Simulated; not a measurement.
# SnO2, r2SCAN: a self-consistent calculation at fixed positions

Program: an electronic-structure code (development build), plane waves with its own PAW datasets. The system is an isolated atom, molecule or cluster in a periodic box.

## Input

Lengths are in Å, energies in eV and positions fractional. Keys for the starting density, mixing and convergence are left out.

```yaml
crystal:
  lattice:
    - [7.464699, 0.0, 0.0]
    - [0.0, 7.727256, 0.0]
    - [0.0, 0.0, 10.981731]
  atoms:
    - { symbol: Sn, position: [0.509000859, 0.497948402, 0.488935353] }
    - { symbol: O, position: [0.506497496, 0.525684002, 0.333750747] }
    - { symbol: O, position: [0.490999141, 0.474315998, 0.666249253] }
kpoints:
  mp_grid: { grid: [1, 1, 1], shift: [0.0, 0.0, 0.0] }
magnetization:
  spin_polarized: false
scf:
  occupations: { method: fermi_dirac }
  lower_state_search: "off"
hamiltonian:
  pseudopotentials: { kind: paw }
  xc: r2scan
basis:
  ecutwfc: 500
```

## Result

- Free energy: -7169.5652 eV per cell, -2389.8551 eV per atom (its zero depends on the PAW datasets)
- Energy extrapolated to zero smearing: -7169.5652 eV per cell
- Valence electrons: 26
- k-points at the start of the run: 1
- Spin: not polarised

Electrons near each atom are the smooth valence density's integral over a sphere (radii in Å: Sn 1.40, O 0.95). The spheres may overlap, only waves up to 11 Å⁻¹ are summed, and the values aren't ionic charges.

| Atom | Electrons |
|---|---|
| Sn 1 | 12.83 |
| O 2 | 5.66 |
| O 3 | 5.44 |

Long-wave Fourier components of the smooth valence density, as its integral over the cell times exp(-iG·r), in electrons:

| h k l | d, Å | Re | Im |
|---|---|---|---|
| 0 0 1 | 10.982 | -18.7 | -0.83 |
| 0 1 0 | 7.727 | -24.0 | -0.16 |
| 1 0 0 | 7.465 | -24.0 | 0.58 |
| 0 1 1 | 6.320 | 19.0 | 0.95 |
| 0 1 -1 | 6.320 | 15.7 | -0.64 |
| 1 0 1 | 6.173 | 17.9 | 0.20 |
| 1 0 -1 | 6.173 | 16.8 | -1.38 |
| 0 0 2 | 5.491 | 5.07 | 1.45 |
| 1 1 0 | 5.369 | 22.2 | -0.40 |
| 1 -1 0 | 5.369 | 22.4 | -0.68 |
| 1 1 1 | 4.823 | -18.1 | -0.35 |
| 1 1 -1 | 4.823 | -14.0 | 1.18 |
| 1 -1 1 | 4.823 | -15.1 | -0.06 |
| 1 -1 -1 | 4.823 | -17.2 | 1.44 |

This state isn't known to be the ground state.
